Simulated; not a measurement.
# Br2Sr4O6Ni2, r2SCAN: a self-consistent calculation at fixed positions

Program: an electronic-structure code (development build), plane waves with its own PAW datasets. The cell is a known structure type with other elements put in, then strained and with its atoms displaced. It was generated, and needn't be a real material.

## Input

Lengths are in Å, energies in eV and positions fractional. Keys for the starting density, mixing and convergence are left out.

```yaml
crystal:
  lattice:
    - [3.935796, 0.025285, 0.020453]
    - [0.025285, 3.937153, 0.036045]
    - [0.074527, 0.131338, 14.329662]
  atoms:
    - { symbol: Br, position: [0.752849, 0.831971, 0.426606] }
    - { symbol: Br, position: [0.281843, 0.254188, 0.587091] }
    - { symbol: Sr, position: [0.285824, 0.251055, 0.353773] }
    - { symbol: Sr, position: [0.730249, 0.824474, 0.647022] }
    - { symbol: O, position: [0.768793, 0.210501, 0.227365] }
    - { symbol: O, position: [0.244946, 0.751151, 0.218949] }
    - { symbol: O, position: [0.204184, 0.802285, 0.769892] }
    - { symbol: O, position: [0.769357, 0.165247, 0.777904] }
    - { symbol: Sr, position: [0.285638, 0.307212, 0.107971] }
    - { symbol: Sr, position: [0.725485, 0.740802, 0.914856] }
    - { symbol: Ni, position: [0.719455, 0.706259, 0.210276] }
    - { symbol: Ni, position: [0.314157, 0.281492, 0.771969] }
    - { symbol: O, position: [0.722369, 0.75097, 0.06451] }
    - { symbol: O, position: [0.232636, 0.177392, 0.927076] }
kpoints:
  mp_grid: { grid: [5, 5, 2], shift: [0.0, 0.5, 0.5] }
magnetization:
  spin_polarized: false
scf:
  occupations: { method: fermi_dirac }
  lower_state_search: "off"
hamiltonian:
  pseudopotentials: { kind: paw }
  xc: r2scan
basis:
  ecutwfc: 500
```

## Result

- Free energy: -34918.2981 eV per cell, -2494.1641 eV per atom (its zero depends on the PAW datasets)
- Energy extrapolated to zero smearing: -34918.1824 eV per cell
- Valence electrons: 126
- k-points at the start of the run: 25
- Spin: not polarised

Electrons near each atom are the smooth valence density's integral over a sphere (radii in Å: Br 1.40, Sr 1.40, O 0.95, Ni 1.38). The spheres may overlap, only waves up to 11 Å⁻¹ are summed, and the values aren't ionic charges.

| Atom | Electrons |
|---|---|
| Br 1 | 6.30 |
| Br 2 | 6.34 |
| Sr 3 | 8.12 |
| Sr 4 | 8.25 |
| O 5 | 5.66 |
| O 6 | 5.68 |
| O 7 | 5.60 |
| O 8 | 5.64 |
| Sr 9 | 8.12 |
| Sr 10 | 8.15 |
| Ni 11 | 17.95 |
| Ni 12 | 17.84 |
| O 13 | 5.63 |
| O 14 | 5.51 |

Long-wave Fourier components of the smooth valence density, as its integral over the cell times exp(-iG·r), in electrons:

| h k l | d, Å | Re | Im |
|---|---|---|---|
| 0 0 1 | 14.327 | 13.9 | 0.13 |
| 0 0 2 | 7.164 | -37.8 | -4.86 |
| 0 0 3 | 4.776 | -15.1 | -2.11 |
| 0 1 0 | 3.936 | 3.17 | 0.10 |
| 1 0 0 | 3.935 | -11.4 | 1.35 |
| 0 1 1 | 3.814 | 16.3 | 11.0 |
| 1 0 1 | 3.805 | 18.3 | 1.27 |
| 1 0 -1 | 3.785 | -21.0 | 2.81 |
| 0 1 -1 | 3.778 | -23.8 | -3.53 |
| 0 0 4 | 3.582 | 13.6 | 8.14 |
| 0 1 2 | 3.477 | 15.0 | 7.96 |
| 1 0 2 | 3.464 | 15.4 | 4.31 |
| 1 0 -2 | 3.434 | -6.47 | 0.71 |
| 0 1 -2 | 3.424 | -10.5 | -0.90 |

This state isn't known to be the ground state.
